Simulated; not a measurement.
# Fe2I4, a composed functional: a self-consistent calculation at fixed positions

Program: an electronic-structure code (development build), plane waves with its own PAW datasets. The cell is strained, with displaced atoms. It was generated, and needn't be a real material.

## Input

Lengths are in Å, energies in eV and positions fractional. Keys for the starting density, mixing and convergence are left out.

```yaml
crystal:
  lattice:
    - [6.337837, 3.477836, 0.012253]
    - [-2.043026, 3.357309, -0.017484]
    - [0.024842, -0.019389, 6.583657]
  atoms:
    - { symbol: Fe, position: [0.006738, 0.051629, 0.964881] }
    - { symbol: Fe, position: [0.469814, 0.510671, 0.978852] }
    - { symbol: I, position: [0.183634, 0.506549, 0.217879] }
    - { symbol: I, position: [0.683749, 0.022471, 0.235017] }
    - { symbol: I, position: [0.334752, 0.057335, 0.785439] }
    - { symbol: I, position: [0.8016, 0.48308, 0.757191] }
kpoints:
  mp_grid: { grid: [3, 5, 3], shift: [0.5, 0.5, 0.5] }
magnetization:
  spin_polarized: false
scf:
  occupations: { method: fermi_dirac }
  lower_state_search: "off"
hamiltonian:
  pseudopotentials: { kind: paw }
  xc: { exchange: r2scan, correlation: pbe }
basis:
  ecutwfc: 500
```

## Result

- Free energy: -39079.9641 eV per cell, -6513.3273 eV per atom (its zero depends on the PAW datasets)
- Energy extrapolated to zero smearing: -39079.9630 eV per cell
- Valence electrons: 100
- k-points at the start of the run: 23
- Spin: not polarised

Electrons near each atom are the smooth valence density's integral over a sphere (radii in Å: Fe 1.40, I 1.40). The spheres may overlap, only waves up to 11 Å⁻¹ are summed, and the values aren't ionic charges.

| Atom | Electrons |
|---|---|
| Fe 1 | 15.19 |
| Fe 2 | 15.51 |
| I 3 | 15.12 |
| I 4 | 15.07 |
| I 5 | 15.23 |
| I 6 | 15.10 |

Long-wave Fourier components of the smooth valence density, as its integral over the cell times exp(-iG·r), in electrons:

| h k l | d, Å | Re | Im |
|---|---|---|---|
| 1 0 0 | 7.222 | -2.64 | -2.05 |
| 0 0 1 | 6.583 | 37.3 | 5.08 |
| 1 0 1 | 4.873 | -1.49 | -7.58 |
| 1 0 -1 | 4.858 | 0.02 | -5.45 |
| 0 1 0 | 3.926 | -1.51 | -10.1 |
| 2 0 0 | 3.611 | -6.54 | 3.58 |
| 1 -1 0 | 3.516 | 6.03 | 4.89 |
| 1 1 0 | 3.386 | 5.18 | 0.34 |
| 0 1 -1 | 3.385 | -4.89 | -3.88 |
| 0 1 1 | 3.359 | 4.38 | -4.04 |
| 0 0 2 | 3.292 | -18.9 | 7.67 |
| 2 0 1 | 3.170 | -12.7 | 8.09 |
| 2 0 -1 | 3.162 | 49.7 | -1.29 |
| 1 -1 1 | 3.114 | 56.3 | 14.1 |

This state isn't known to be the ground state.
